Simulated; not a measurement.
# Ag2Be4, a composed functional: a self-consistent calculation at fixed positions

Program: an electronic-structure code (development build), plane waves with its own PAW datasets. The cell is a known structure type with other elements put in, at an estimated volume, with no exact symmetry. It was generated, and needn't be a real material.

## Input

Lengths are in Å, energies in eV and positions fractional. Keys for the starting density, mixing and convergence are left out.

```yaml
crystal:
  lattice:
    - [-0.02204715, 3.14679698, 3.18276938]
    - [3.15250784, -0.03797925, 3.19870148]
    - [3.21799676, 3.228219, -0.10346917]
  atoms:
    - { symbol: Ag, position: [0.01282, 0.9986, 0.997516] }
    - { symbol: Ag, position: [0.256966, 0.23857, 0.246355] }
    - { symbol: Be, position: [0.621768, 0.633442, 0.6187] }
    - { symbol: Be, position: [0.133886, 0.621807, 0.614696] }
    - { symbol: Be, position: [0.626465, 0.622307, 0.125816] }
    - { symbol: Be, position: [0.631551, 0.122279, 0.615299] }
kpoints:
  mp_grid: { grid: [5, 5, 5], shift: [0.0, 0.5, 0.0] }
magnetization:
  spin_polarized: false
scf:
  occupations: { method: fermi_dirac }
  lower_state_search: "off"
hamiltonian:
  pseudopotentials: { kind: paw }
  xc: { exchange: slater, correlation: lyp }
basis:
  ecutwfc: 420
```

## Result

- Free energy: -15143.8093 eV per cell, -2523.9682 eV per atom (its zero depends on the PAW datasets)
- Energy extrapolated to zero smearing: -15143.7973 eV per cell
- Valence electrons: 46
- k-points at the start of the run: 63
- Spin: not polarised

Electrons near each atom are the smooth valence density's integral over a sphere (radii in Å: Ag 1.40, Be 1.31). The spheres may overlap, only waves up to 11 Å⁻¹ are summed, and the values aren't ionic charges.

| Atom | Electrons |
|---|---|
| Ag 1 | 18.31 |
| Ag 2 | 18.31 |
| Be 3 | 2.06 |
| Be 4 | 2.06 |
| Be 5 | 2.04 |
| Be 6 | 2.06 |

Long-wave Fourier components of the smooth valence density, as its integral over the cell times exp(-iG·r), in electrons:

| h k l | d, Å | Re | Im |
|---|---|---|---|
| 0 0 1 | 3.808 | 13.4 | -13.1 |
| 0 1 0 | 3.706 | 14.1 | -12.8 |
| 1 0 0 | 3.682 | 12.3 | -14.2 |
| 1 1 1 | 3.649 | 12.2 | 12.1 |
| 1 1 0 | 3.240 | 0.00 | -1.32 |
| 1 0 1 | 3.205 | 0.04 | -0.59 |
| 0 1 1 | 3.195 | 0.04 | -0.94 |
| 0 1 -1 | 2.321 | 19.9 | 0.38 |
| 1 0 -1 | 2.306 | 19.8 | -1.61 |
| 1 1 2 | 2.277 | 19.5 | 0.36 |
| 1 -1 0 | 2.248 | 19.1 | -1.93 |
| 1 2 1 | 2.245 | 19.1 | 0.73 |
| 2 1 1 | 2.238 | 19.1 | -1.23 |
| 1 1 -1 | 1.987 | 8.21 | -8.91 |

This state isn't known to be the ground state.
